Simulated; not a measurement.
# Na2Se4Sb2, PBE with spin-orbit coupling: a self-consistent calculation at fixed positions

Program: an electronic-structure code (development build), plane waves with its own PAW datasets. The cell is a known structure type with other elements put in, at an estimated volume. It was generated, and needn't be a real material.

## Input

Lengths are in Å, energies in eV and positions fractional. Keys for the starting density, mixing and convergence are left out.

```yaml
crystal:
  lattice:
    - [6.088535, 0.0, 0.0]
    - [-0.007438, 6.0854, 0.0]
    - [-2.841887, -2.847644, 5.8968]
  atoms:
    - { symbol: Na, position: [0.3684, 0.6338, 0.7495] }
    - { symbol: Na, position: [0.6316, 0.3662, 0.2505] }
    - { symbol: Se, position: [0.3091, 0.1319, 0.7399] }
    - { symbol: Se, position: [0.6909, 0.8681, 0.2601] }
    - { symbol: Sb, position: [0.10271, 0.89721, 0.25] }
    - { symbol: Sb, position: [0.89729, 0.10279, 0.75] }
    - { symbol: Se, position: [0.1319, 0.3093, 0.2406] }
    - { symbol: Se, position: [0.8681, 0.6907, 0.7594] }
kpoints:
  mp_grid: { grid: [4, 4, 3], shift: [0.5, 0.0, 0.5] }
magnetization:
  noncollinear: true
  spin_orbit: true
scf:
  occupations: { method: fermi_dirac }
hamiltonian:
  pseudopotentials: { kind: paw_fr }
  xc: pbe
basis:
  ecutwfc: 420
```

## Result

- Free energy: -37828.6957 eV per cell, -4728.5870 eV per atom (its zero depends on the PAW datasets)
- Energy extrapolated to zero smearing: -37828.6951 eV per cell
- Valence electrons: 112
- k-points at the start of the run: 24
- Spin: spinor wavefunctions, with every site's spin moment under 0.01 μB

Electrons near each atom are the smooth valence density's integral over a sphere (radii in Å: Na 1.40, Se 1.40, Sb 1.40). The spheres may overlap, only waves up to 11 Å⁻¹ are summed, and the values aren't ionic charges.

| Atom | Electrons |
|---|---|
| Na 1 | 8.24 |
| Na 2 | 8.24 |
| Se 3 | 15.04 |
| Se 4 | 15.04 |
| Sb 5 | 13.01 |
| Sb 6 | 13.01 |
| Se 7 | 15.04 |
| Se 8 | 15.04 |

Long-wave Fourier components of the smooth valence density, as the integral over the cell of the density times exp(-iG·r), in electrons:

| h k l | d, Å | Re | Im |
|---|---|---|---|
| 0 0 1 | 5.897 | -0.18 | 0.00 |
| 1 0 0 | 5.484 | 17.8 | 0.00 |
| 0 1 0 | 5.480 | 17.9 | 0.00 |
| 1 0 -1 | 5.335 | -0.61 | 0.00 |
| 0 1 -1 | 5.334 | 0.78 | 0.00 |
| 1 -1 0 | 4.307 | 27.8 | 0.00 |
| 1 1 -1 | 4.297 | -0.18 | 0.00 |
| 1 1 0 | 3.553 | -10.8 | 0.00 |
| 1 -1 1 | 3.479 | 9.72 | 0.00 |
| 1 -1 -1 | 3.477 | -9.81 | 0.00 |
| 1 1 -2 | 3.397 | 12.3 | 0.00 |
| 1 0 1 | 3.354 | 4.69 | 0.00 |
| 0 1 1 | 3.353 | -4.79 | 0.00 |
| 0 1 -2 | 3.253 | -8.30 | 0.00 |

This state isn't known to be the ground state.
